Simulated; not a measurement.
# In3Dy3Ni3, PBE: a self-consistent calculation at fixed positions

Program: an electronic-structure code (development build), plane waves with its own PAW datasets. The cell is a known structure type with other elements put in, then strained and with its atoms displaced. It was generated, and needn't be a real material.

## Input

Lengths are in Å, energies in eV and positions fractional. Keys for the starting density, mixing and convergence are left out.

```yaml
crystal:
  lattice:
    - [3.641339, 6.512047, 0.05628]
    - [-3.885373, 6.65294, 0.137551]
    - [-0.041279, 0.05684, 3.73038]
  atoms:
    - { symbol: In, position: [0.240601, 0.745058, 0.027676] }
    - { symbol: In, position: [0.794308, 0.018432, 0.005584] }
    - { symbol: In, position: [0.017407, 0.24408, 0.952052] }
    - { symbol: Dy, position: [0.589583, 0.400541, 0.457886] }
    - { symbol: Dy, position: [0.421278, 0.005624, 0.441338] }
    - { symbol: Dy, position: [0.011401, 0.570067, 0.561423] }
    - { symbol: Ni, position: [0.380975, 0.325898, 0.019563] }
    - { symbol: Ni, position: [0.622185, 0.662935, 0.997076] }
    - { symbol: Ni, position: [0.037578, 0.93971, 0.480039] }
kpoints:
  mp_grid: { grid: [3, 3, 5], shift: [0.0, 0.0, 0.0] }
magnetization:
  spin_polarized: false
scf:
  occupations: { method: fermi_dirac }
  lower_state_search: "off"
hamiltonian:
  pseudopotentials: { kind: paw }
  xc: pbe
basis:
  ecutwfc: 420
```

## Result

- Free energy: -66120.2671 eV per cell, -7346.6963 eV per atom (its zero depends on the PAW datasets)
- Energy extrapolated to zero smearing: -66119.0872 eV per cell
- Valence electrons: 153
- k-points at the start of the run: 23
- Spin: not polarised

Electrons near each atom are the smooth valence density's integral over a sphere (radii in Å: In 1.40, Dy 1.40, Ni 1.38). The spheres may overlap, only waves up to 11 Å⁻¹ are summed, and the values aren't ionic charges.

| Atom | Electrons |
|---|---|
| In 1 | 11.83 |
| In 2 | 11.72 |
| In 3 | 11.57 |
| Dy 4 | 18.04 |
| Dy 5 | 17.90 |
| Dy 6 | 17.91 |
| Ni 7 | 17.60 |
| Ni 8 | 17.48 |
| Ni 9 | 17.98 |

Long-wave Fourier components of the smooth valence density, as its integral over the cell times exp(-iG·r), in electrons:

| h k l | d, Å | Re | Im |
|---|---|---|---|
| 0 1 0 | 6.635 | -2.22 | 0.88 |
| 1 1 0 | 6.577 | 9.75 | 4.32 |
| 1 0 0 | 6.428 | -5.97 | -5.58 |
| 1 2 0 | 3.850 | 20.1 | -0.70 |
| 1 -1 0 | 3.761 | 13.9 | -18.5 |
| 2 1 0 | 3.729 | 16.3 | 13.7 |
| 0 0 1 | 3.728 | 0.30 | -6.23 |
| 0 2 0 | 3.318 | 13.5 | 7.29 |
| 0 1 1 | 3.298 | -11.3 | -11.4 |
| 2 2 0 | 3.288 | 11.3 | 12.1 |
| 1 1 1 | 3.285 | -0.58 | -9.83 |
| 1 0 -1 | 3.230 | -11.6 | -11.3 |
| 1 0 1 | 3.220 | -17.0 | 16.2 |
| 2 0 0 | 3.214 | 33.3 | -7.71 |

This state isn't known to be the ground state.
